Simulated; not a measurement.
# Br2Co, PBE +U: a self-consistent calculation at fixed positions

Program: an electronic-structure code (development build), plane waves with its own PAW datasets. The cell is a crystal's, with a point defect. It was generated, and needn't be a real material.

## Input

Lengths are in Å, energies in eV and positions fractional. Keys for the starting density, mixing and convergence are left out.

```yaml
crystal:
  lattice:
    - [1.834118, 3.169794, 0.003207]
    - [-1.897414, 3.206338, -0.05299]
    - [0.093458, -0.0478, 6.125393]
  symmetry: { detect: false, time_reversal: true }
  atoms:
    - { symbol: Br, position: [0.00928, 0.995, 0.984664] }
    - { symbol: Br, position: [0.343313, 0.315349, 0.257589] }
    - { symbol: Co, position: [0.65042, 0.647689, 0.747955], spin: 3.0 }
kpoints:
  mp_grid: { grid: [6, 6, 3], shift: [0.0, 0.5, 0.5] }
magnetization:
  spin_polarized: true
scf:
  occupations: { method: fermi_dirac, width: 0.1276 }
  lower_state_search: "off"
hamiltonian:
  pseudopotentials: { kind: paw }
  xc: pbe
  hubbard: { projectors: atomic, sites: [{ l: d, u: 4.08, j: 0.76, site: 2 }] }
basis:
  ecutwfc: 420
```

## Result

- Free energy: -10689.2132 eV per cell, -3563.0711 eV per atom (its zero depends on the PAW datasets)
- Energy extrapolated to zero smearing: -10689.1471 eV per cell
- Valence electrons: 31
- k-points at the start of the run: 54
- Spin: collinear
- Total spin moment of the cell: about 2.4 μB

Electrons near each atom are the smooth valence density's integral over a sphere (radii in Å: Br 1.40, Co 1.39). The spheres may overlap, only waves up to 11 Å⁻¹ are summed, and the values aren't ionic charges. The spin moments are the program's own, from other spheres that don't overlap.

| Atom | Electrons | Spin moment, μB |
|---|---|---|
| Br 1 | 6.17 | 0.07 |
| Br 2 | 6.07 | 0.04 |
| Co 3 | 15.97 | 2.10 |

Eigenvalues of the Hubbard occupation matrices (spin up; spin down):

- Co 3 3d: 0.98 0.99 0.99 0.99 1.00; 0.02 0.07 0.77 0.98 0.98

Long-wave Fourier components of the smooth valence density, as the integral over the cell of the density times exp(-iG·r), in electrons:

| h k l | d, Å | Re | Im |
|---|---|---|---|
| 0 0 1 | 6.123 | 5.10 | 10.4 |
| 0 1 0 | 3.247 | -5.87 | 7.53 |
| 1 0 0 | 3.192 | -6.18 | 7.63 |
| 1 1 0 | 3.187 | -2.43 | -9.73 |
| 0 0 2 | 3.061 | -12.8 | 0.81 |
| 0 1 -1 | 2.909 | 15.0 | 6.13 |
| 1 0 1 | 2.852 | -9.36 | -5.57 |
| 1 1 -1 | 2.845 | -11.2 | 1.87 |
| 0 1 1 | 2.829 | -9.48 | -5.89 |
| 1 0 -1 | 2.810 | 14.5 | 5.33 |
| 1 1 1 | 2.810 | 16.2 | -2.03 |
| 0 1 -2 | 2.266 | 7.90 | -7.60 |
| 1 0 2 | 2.230 | 8.40 | -7.23 |
| 1 1 -2 | 2.225 | 5.32 | 8.73 |

This state isn't known to be the ground state.
